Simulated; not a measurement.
# In4N4, HSE06: a self-consistent calculation at fixed positions

Program: an electronic-structure code (development build), plane waves with its own PAW datasets. The cell is a known structure type with other elements put in, at an estimated volume, with no exact symmetry. It was generated, and needn't be a real material.

## Input

Lengths are in Å, energies in eV and positions fractional. Keys for the starting density, mixing and convergence are left out.

```yaml
crystal:
  lattice:
    - [5.1394345, 2.9693905, 0.01273661]
    - [-1.70940229, 2.96290742, -0.00543816]
    - [0.01464281, -0.00166468, 5.51472835]
  atoms:
    - { symbol: In, position: [0.161733, 0.507322, 0.993273] }
    - { symbol: In, position: [0.666422, 0.999303, 0.990195] }
    - { symbol: In, position: [0.340561, 0.007164, 0.508281] }
    - { symbol: In, position: [0.825133, 0.521403, 0.508154] }
    - { symbol: "N", position: [0.174494, 0.505844, 0.391915] }
    - { symbol: "N", position: [0.66176, 0.991199, 0.373882] }
    - { symbol: "N", position: [0.322136, 0.004367, 0.882526] }
    - { symbol: "N", position: [0.842418, 0.500019, 0.887717] }
kpoints:
  mp_grid: { grid: [2, 4, 2], shift: [0, 0, 0] }
magnetization:
  spin_polarized: false
scf:
  occupations: { method: fermi_dirac }
hamiltonian:
  pseudopotentials: { kind: paw }
  xc: hse06
basis:
  ecutwfc: 420
```

## Result

The hybrid ran on the mesh above. Its free energy and density were then corrected to a 3×5×3 mesh, by adding the change that a PBE run showed between the two meshes.

- Free energy: -23940.6970 eV per cell, -2992.5871 eV per atom (its zero depends on the PAW datasets)
- Valence electrons: 72
- k-points at the start of the run: 12
- Spin: not polarised

Electrons near each atom are the smooth valence density's integral over a sphere (radii in Å: In 1.40, N 1.02). The spheres may overlap, only waves up to 11 Å⁻¹ are summed, and the values aren't ionic charges.

| Atom | Electrons |
|---|---|
| In 1 | 12.04 |
| In 2 | 11.91 |
| In 3 | 12.06 |
| In 4 | 11.90 |
| N 5 | 4.96 |
| N 6 | 5.02 |
| N 7 | 5.05 |
| N 8 | 5.07 |

Long-wave Fourier components of the smooth valence density, as the integral over the cell of the density times exp(-iG·r), in electrons:

| h k l | d, Å | Re | Im |
|---|---|---|---|
| 1 0 0 | 5.936 | -0.44 | 0.16 |
| 0 0 1 | 5.515 | 0.04 | 2.07 |
| 1 0 1 | 4.049 | 1.74 | 0.49 |
| 1 0 -1 | 4.031 | 1.17 | -0.53 |
| 0 1 0 | 3.421 | 0.07 | 1.41 |
| 2 0 0 | 2.968 | -21.9 | -0.33 |
| 1 1 0 | 2.965 | -23.1 | 0.71 |
| 1 -1 0 | 2.963 | -21.0 | -0.87 |
| 0 1 -1 | 2.911 | -0.12 | -0.53 |
| 0 1 1 | 2.903 | 0.35 | -0.63 |
| 0 0 2 | 2.757 | 29.4 | 13.1 |
| 2 0 1 | 2.618 | -6.64 | -16.0 |
| 1 -1 1 | 2.615 | 5.73 | 14.6 |
| 1 1 -1 | 2.612 | -6.16 | 15.2 |

This state isn't known to be the ground state.
